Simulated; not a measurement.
# PaO2, RPBE: a self-consistent calculation at fixed positions

Program: an electronic-structure code (development build), plane waves with its own PAW datasets. The cell is strained, with displaced atoms. It was generated, and needn't be a real material.

## Input

Lengths are in Å, energies in eV and positions fractional. Keys for the starting density, mixing and convergence are left out.

```yaml
crystal:
  lattice:
    - [-0.04191, 2.555681, 2.662163]
    - [2.733941, -0.1483, 2.768553]
    - [2.713307, 2.641437, -0.127666]
  atoms:
    - { symbol: Pa, position: [0.019906, 0.994095, 0.01755] }
    - { symbol: O, position: [0.263291, 0.254422, 0.261245] }
    - { symbol: O, position: [0.752944, 0.733417, 0.744421] }
kpoints:
  mp_grid: { grid: [6, 6, 6], shift: [0.5, 0.5, 0.0] }
magnetization:
  spin_polarized: false
scf:
  occupations: { method: fermi_dirac }
  lower_state_search: "off"
hamiltonian:
  pseudopotentials: { kind: paw }
  xc: rpbe
basis:
  ecutwfc: 420
```

## Result

- Free energy: -14810.1739 eV per cell, -4936.7246 eV per atom (its zero depends on the PAW datasets)
- Energy extrapolated to zero smearing: -14810.1161 eV per cell
- Valence electrons: 25
- k-points at the start of the run: 108
- Spin: not polarised

Electrons near each atom are the smooth valence density's integral over a sphere (radii in Å: Pa 1.40, O 0.95). The spheres may overlap, only waves up to 11 Å⁻¹ are summed, and the values aren't ionic charges.

| Atom | Electrons |
|---|---|
| Pa 1 | 9.83 |
| O 2 | 5.76 |
| O 3 | 5.76 |

Long-wave Fourier components of the smooth valence density, as the integral over the cell of the density times exp(-iG·r), in electrons:

| h k l | d, Å | Re | Im |
|---|---|---|---|
| 0 1 0 | 3.259 | 4.85 | 0.18 |
| 0 0 1 | 3.225 | 4.86 | -0.59 |
| 1 0 0 | 3.093 | 4.69 | -0.61 |
| 1 1 1 | 3.029 | 6.13 | -1.00 |
| 1 1 0 | 2.771 | -4.43 | -0.26 |
| 0 1 1 | 2.744 | -4.41 | -0.47 |
| 1 0 1 | 2.665 | -4.55 | -0.33 |
| 0 1 -1 | 2.009 | 7.88 | 0.60 |
| 1 0 -1 | 1.959 | 7.50 | -0.22 |
| 1 2 1 | 1.941 | 7.20 | -0.19 |
| 1 -1 0 | 1.935 | 7.28 | -0.76 |
| 1 1 2 | 1.889 | 6.78 | -0.67 |
| 2 1 1 | 1.843 | 6.41 | -0.81 |
| 1 1 -1 | 1.706 | 0.57 | 0.02 |

This state isn't known to be the ground state.
